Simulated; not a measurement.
# Rh3LuB, r2SCAN: a self-consistent calculation at fixed positions

Program: an electronic-structure code (development build), plane waves with its own PAW datasets. The cell matches entry 1511231 of the Crystallography Open Database, at 1.036 times its volume per atom.

## Input

Lengths are in Å, energies in eV and positions fractional. Keys for the starting density, mixing and convergence are left out.

```yaml
crystal:
  lattice:
    - [4.16829, 0.0, 0.0]
    - [0.0, 4.16829, 0.0]
    - [0.0, 0.0, 4.16829]
  atoms:
    - { symbol: Rh, position: [0.0, 0.5, 0.5] }
    - { symbol: Rh, position: [0.5, 0.0, 0.5] }
    - { symbol: Rh, position: [0.5, 0.5, 0.0] }
    - { symbol: Lu, position: [0.0, 0.0, 0.0] }
    - { symbol: B, position: [0.5, 0.5, 0.5] }
kpoints:
  mp_grid: { grid: [4, 4, 4], shift: [0.0, 0.0, 0.0] }
magnetization:
  spin_polarized: false
scf:
  occupations: { method: fermi_dirac }
  lower_state_search: "off"
hamiltonian:
  pseudopotentials: { kind: paw }
  xc: r2scan
basis:
  ecutwfc: 500
```

## Result

- Free energy: -34150.4159 eV per cell, -6830.0832 eV per atom (its zero depends on the PAW datasets)
- Energy extrapolated to zero smearing: -34150.3744 eV per cell
- Valence electrons: 79
- k-points at the start of the run: 10
- Spin: not polarised

Electrons near each atom are the smooth valence density's integral over a sphere (radii in Å: Rh 1.40, Lu 1.40, B 1.15). The spheres may overlap, only waves up to 11 Å⁻¹ are summed, and the values aren't ionic charges.

| Atom | Electrons |
|---|---|
| Rh 1 | 16.51 |
| Rh 2 | 16.51 |
| Rh 3 | 16.51 |
| Lu 4 | 22.95 |
| B 5 | 3.47 |

Long-wave Fourier components of the smooth valence density, as its integral over the cell times exp(-iG·r), in electrons:

| h k l | d, Å | Re | Im |
|---|---|---|---|
| 0 0 1 | 4.168 | 4.87 | 0.00 |
| 0 1 0 | 4.168 | 4.87 | 0.00 |
| 1 0 0 | 4.168 | 4.87 | 0.00 |
| 0 1 1 | 2.947 | 7.71 | 0.00 |
| 0 1 -1 | 2.947 | 7.71 | 0.00 |
| 1 0 1 | 2.947 | 7.71 | 0.00 |
| 1 0 -1 | 2.947 | 7.71 | 0.00 |
| 1 1 0 | 2.947 | 7.71 | 0.00 |
| 1 -1 0 | 2.947 | 7.71 | 0.00 |
| 1 1 1 | 2.407 | 39.6 | 0.00 |
| 1 1 -1 | 2.407 | 39.6 | 0.00 |
| 1 -1 1 | 2.407 | 39.6 | 0.00 |
| 1 -1 -1 | 2.407 | 39.6 | 0.00 |
| 0 0 2 | 2.084 | 34.9 | 0.00 |

This state isn't known to be the ground state.
